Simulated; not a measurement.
# In2Si2O7, PBE: a self-consistent calculation at fixed positions

Program: an electronic-structure code (development build), plane waves with its own PAW datasets. The cell is strained, with displaced atoms. It was generated, and needn't be a real material.

## Input

Lengths are in Å, energies in eV and positions fractional. Keys for the starting density, mixing and convergence are left out.

```yaml
crystal:
  lattice:
    - [3.306753, 4.375901, -0.063818]
    - [3.340225, -4.401678, 0.083772]
    - [1.043562, 0.074591, -4.534518]
  atoms:
    - { symbol: In, position: [0.27946, 0.686865, 0.023015] }
    - { symbol: In, position: [0.67356, 0.299497, 0.007934] }
    - { symbol: Si, position: [0.187908, 0.233477, 0.582394] }
    - { symbol: Si, position: [0.783818, 0.77704, 0.4076] }
    - { symbol: O, position: [0.974498, 0.9981, 0.51252] }
    - { symbol: O, position: [0.390797, 0.382317, 0.275318] }
    - { symbol: O, position: [0.627812, 0.61012, 0.702318] }
    - { symbol: O, position: [0.379008, 0.072546, 0.755381] }
    - { symbol: O, position: [0.889063, 0.621521, 0.232846] }
    - { symbol: O, position: [0.611453, 0.940793, 0.224672] }
    - { symbol: O, position: [0.090812, 0.401463, 0.759952] }
kpoints:
  mp_grid: { grid: [4, 4, 4], shift: [0.0, 0.0, 0.5] }
magnetization:
  spin_polarized: false
scf:
  occupations: { method: fermi_dirac }
  lower_state_search: "off"
hamiltonian:
  pseudopotentials: { kind: paw }
  xc: pbe
basis:
  ecutwfc: 420
```

## Result

- Free energy: -16443.2725 eV per cell, -1494.8430 eV per atom (its zero depends on the PAW datasets)
- Energy extrapolated to zero smearing: -16443.2725 eV per cell
- Valence electrons: 76
- k-points at the start of the run: 32
- Spin: not polarised

Electrons near each atom are the smooth valence density's integral over a sphere (radii in Å: In 1.40, Si 1.40, O 0.95). The spheres may overlap, only waves up to 11 Å⁻¹ are summed, and the values aren't ionic charges.

| Atom | Electrons |
|---|---|
| In 1 | 11.37 |
| In 2 | 11.60 |
| Si 3 | 7.68 |
| Si 4 | 8.77 |
| O 5 | 6.06 |
| O 6 | 5.88 |
| O 7 | 5.90 |
| O 8 | 5.70 |
| O 9 | 6.03 |
| O 10 | 5.78 |
| O 11 | 5.96 |

Long-wave Fourier components of the smooth valence density, as its integral over the cell times exp(-iG·r), in electrons:

| h k l | d, Å | Re | Im |
|---|---|---|---|
| 0 1 0 | 5.251 | -7.66 | -0.23 |
| 1 0 0 | 5.176 | -7.39 | 0.87 |
| 0 0 1 | 4.536 | 9.98 | -1.56 |
| 1 -1 0 | 4.387 | -1.86 | -1.89 |
| 1 0 1 | 3.803 | -3.21 | 0.36 |
| 0 1 1 | 3.740 | -3.11 | -0.05 |
| 1 1 0 | 3.241 | 0.64 | 3.85 |
| 1 -1 1 | 3.208 | -21.4 | -1.03 |
| 0 1 -1 | 3.191 | -14.0 | -0.61 |
| 1 0 -1 | 3.120 | -14.3 | -3.22 |
| 1 -1 -1 | 3.101 | -20.4 | -2.39 |
| 1 1 1 | 2.966 | 22.3 | 1.54 |
| 1 -2 0 | 2.681 | 5.63 | 1.21 |
| 2 -1 0 | 2.651 | 10.5 | 5.42 |

This state isn't known to be the ground state.
